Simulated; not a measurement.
# MgS, PBE: a self-consistent calculation at fixed positions

Program: an electronic-structure code (development build), plane waves with its own PAW datasets. The cell is strained, with displaced atoms. It was generated, and needn't be a real material.

## Input

Lengths are in Å, energies in eV and positions fractional. Keys for the starting density, mixing and convergence are left out.

```yaml
crystal:
  lattice:
    - [0.000185, 2.649101, 2.655088]
    - [2.644967, -0.004293, 2.659567]
    - [2.647744, 2.656356, -0.00707]
  atoms:
    - { symbol: Mg, position: [0.997543, 0.005704, 0.985457] }
    - { symbol: S, position: [0.526962, 0.484318, 0.487789] }
kpoints:
  mp_grid: { grid: [6, 6, 6], shift: [0.0, 0.5, 0.5] }
magnetization:
  spin_polarized: false
scf:
  occupations: { method: fermi_dirac }
  lower_state_search: "off"
hamiltonian:
  pseudopotentials: { kind: paw }
  xc: pbe
basis:
  ecutwfc: 420
```

## Result

- Free energy: -2828.7240 eV per cell, -1414.3620 eV per atom (its zero depends on the PAW datasets)
- Energy extrapolated to zero smearing: -2828.7240 eV per cell
- Valence electrons: 16
- k-points at the start of the run: 108
- Spin: not polarised

Electrons near each atom are the smooth valence density's integral over a sphere (radii in Å: Mg 1.40, S 1.32). The spheres may overlap, only waves up to 11 Å⁻¹ are summed, and the values aren't ionic charges.

| Atom | Electrons |
|---|---|
| Mg 1 | 8.90 |
| S 2 | 5.42 |

Long-wave Fourier components of the smooth valence density, as its integral over the cell times exp(-iG·r), in electrons:

| h k l | d, Å | Re | Im |
|---|---|---|---|
| 0 0 1 | 3.071 | 4.29 | 0.44 |
| 0 1 0 | 3.067 | 4.32 | -0.55 |
| 1 1 1 | 3.060 | 4.30 | 0.50 |
| 1 0 0 | 3.060 | 4.36 | 0.60 |
| 1 1 0 | 2.661 | 8.77 | -0.28 |
| 1 0 1 | 2.655 | 8.71 | 0.53 |
| 0 1 1 | 2.646 | 8.69 | 0.73 |
| 0 1 -1 | 1.883 | 6.05 | -0.69 |
| 1 0 -1 | 1.877 | 6.03 | -0.55 |
| 1 2 1 | 1.875 | 6.05 | 0.25 |
| 2 1 1 | 1.875 | 6.03 | 0.39 |
| 1 1 2 | 1.875 | 5.98 | 0.94 |
| 1 -1 0 | 1.873 | 6.02 | 0.15 |
| 1 1 -1 | 1.606 | 4.80 | -0.54 |

This state isn't known to be the ground state.
